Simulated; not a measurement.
# Ba2CaOsO6, r2SCAN: a self-consistent calculation at fixed positions

Program: an electronic-structure code (development build), plane waves with its own PAW datasets. The cell is strained, with displaced atoms. It was generated, and needn't be a real material.

## Input

Lengths are in Å, energies in eV and positions fractional. Keys for the starting density, mixing and convergence are left out.

```yaml
crystal:
  lattice:
    - [0.050584, 4.443508, 4.145769]
    - [4.245474, 0.097253, 4.099099]
    - [4.255445, 4.406809, 0.087283]
  atoms:
    - { symbol: Ba, position: [0.225098, 0.281317, 0.237273] }
    - { symbol: Ba, position: [0.716732, 0.7237, 0.765245] }
    - { symbol: Ca, position: [0.524605, 0.500051, 0.464218] }
    - { symbol: Os, position: [0.980428, 0.997588, 0.037688] }
    - { symbol: O, position: [0.793881, 0.229919, 0.231256] }
    - { symbol: O, position: [0.207586, 0.746098, 0.254035] }
    - { symbol: O, position: [0.234468, 0.763846, 0.753657] }
    - { symbol: O, position: [0.771228, 0.230632, 0.786016] }
    - { symbol: O, position: [0.238759, 0.234839, 0.761466] }
    - { symbol: O, position: [0.784828, 0.732169, 0.245717] }
kpoints:
  mp_grid: { grid: [4, 4, 4], shift: [0.5, 0.5, 0.5] }
magnetization:
  spin_polarized: false
scf:
  occupations: { method: fermi_dirac }
  lower_state_search: "off"
hamiltonian:
  pseudopotentials: { kind: paw }
  xc: r2scan
basis:
  ecutwfc: 500
```

## Result

- Free energy: -28567.3968 eV per cell, -2856.7397 eV per atom (its zero depends on the PAW datasets)
- Energy extrapolated to zero smearing: -28567.2765 eV per cell
- Valence electrons: 82
- k-points at the start of the run: 32
- Spin: not polarised

Electrons near each atom are the smooth valence density's integral over a sphere (radii in Å: Ba 1.40, Ca 1.40, Os 1.40, O 0.95). The spheres may overlap, only waves up to 11 Å⁻¹ are summed, and the values aren't ionic charges.

| Atom | Electrons |
|---|---|
| Ba 1 | 7.36 |
| Ba 2 | 7.35 |
| Ca 3 | 8.93 |
| Os 4 | 15.52 |
| O 5 | 5.81 |
| O 6 | 5.70 |
| O 7 | 5.61 |
| O 8 | 5.65 |
| O 9 | 5.65 |
| O 10 | 5.78 |

Long-wave Fourier components of the smooth valence density, as the integral over the cell of the density times exp(-iG·r), in electrons:

| h k l | d, Å | Re | Im |
|---|---|---|---|
| 1 1 1 | 4.965 | 9.76 | -1.35 |
| 1 0 0 | 4.887 | 10.1 | 2.29 |
| 0 0 1 | 4.828 | 7.96 | -4.47 |
| 0 1 0 | 4.817 | 3.97 | 0.32 |
| 1 0 1 | 4.375 | 18.6 | -3.66 |
| 0 1 1 | 4.225 | 17.9 | -1.07 |
| 1 1 0 | 4.077 | 18.1 | -0.85 |
| 1 1 2 | 3.060 | 12.4 | 0.38 |
| 2 1 1 | 3.031 | 12.9 | 0.99 |
| 1 -1 0 | 3.018 | 12.4 | 0.82 |
| 1 2 1 | 2.948 | 11.4 | 0.36 |
| 0 1 -1 | 2.937 | 11.5 | -2.29 |
| 1 0 -1 | 2.920 | 10.9 | 5.53 |
| 2 1 2 | 2.648 | -1.71 | -2.31 |

This state isn't known to be the ground state.
